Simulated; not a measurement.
# O2NaAu, r2SCAN: a self-consistent calculation at fixed positions

Program: an electronic-structure code (development build), plane waves with its own PAW datasets. The cell is a known structure type with other elements put in, at an estimated volume. It was generated, and needn't be a real material.

## Input

Lengths are in Å, energies in eV and positions fractional. Keys for the starting density, mixing and convergence are left out.

```yaml
crystal:
  lattice:
    - [3.315981, 0.0, 0.0]
    - [0.0, 5.410091, 0.0]
    - [0.0, 0.0, 2.779505]
  atoms:
    - { symbol: O, position: [0.0, 0.247, 0.5] }
    - { symbol: O, position: [0.0, 0.753, 0.5] }
    - { symbol: Na, position: [0.5, 0.5, 0.0] }
    - { symbol: Au, position: [0.0, 0.0, 0.0] }
kpoints:
  mp_grid: { grid: [5, 4, 6], shift: [0.0, 0.5, 0.5] }
magnetization:
  spin_polarized: false
scf:
  occupations: { method: cold, width: 0.0169 }
  lower_state_search: "off"
hamiltonian:
  pseudopotentials: { kind: paw }
  xc: r2scan
basis:
  ecutwfc: 500
```

## Result

- Free energy: -15787.0451 eV per cell, -3946.7613 eV per atom (its zero depends on the PAW datasets)
- Energy extrapolated to zero smearing: -15787.0451 eV per cell
- Valence electrons: 40
- k-points at the start of the run: 18
- Spin: not polarised

Electrons near each atom are the smooth valence density's integral over a sphere (radii in Å: O 0.95, Na 1.40, Au 1.40). The spheres may overlap, only waves up to 11 Å⁻¹ are summed, and the values aren't ionic charges.

| Atom | Electrons |
|---|---|
| O 1 | 5.78 |
| O 2 | 5.78 |
| Na 3 | 8.32 |
| Au 4 | 18.72 |

Long-wave Fourier components of the smooth valence density, as the integral over the cell of the density times exp(-iG·r), in electrons:

| h k l | d, Å | Re | Im |
|---|---|---|---|
| 0 1 0 | 5.410 | 8.27 | 0.00 |
| 1 0 0 | 3.316 | 15.0 | 0.00 |
| 1 1 0 | 2.827 | 17.5 | 0.00 |
| 1 -1 0 | 2.827 | 17.5 | 0.00 |
| 0 0 1 | 2.780 | 8.71 | 0.00 |
| 0 2 0 | 2.705 | 8.59 | 0.00 |
| 0 1 1 | 2.472 | 3.49 | 0.00 |
| 0 1 -1 | 2.472 | 3.49 | 0.00 |
| 1 0 1 | 2.130 | -4.32 | 0.00 |
| 1 0 -1 | 2.130 | -4.32 | 0.00 |
| 1 2 0 | 2.096 | -4.25 | 0.00 |
| 1 -2 0 | 2.096 | -4.25 | 0.00 |
| 1 1 1 | 1.982 | 12.2 | 0.00 |
| 1 1 -1 | 1.982 | 12.2 | 0.00 |

This state isn't known to be the ground state.
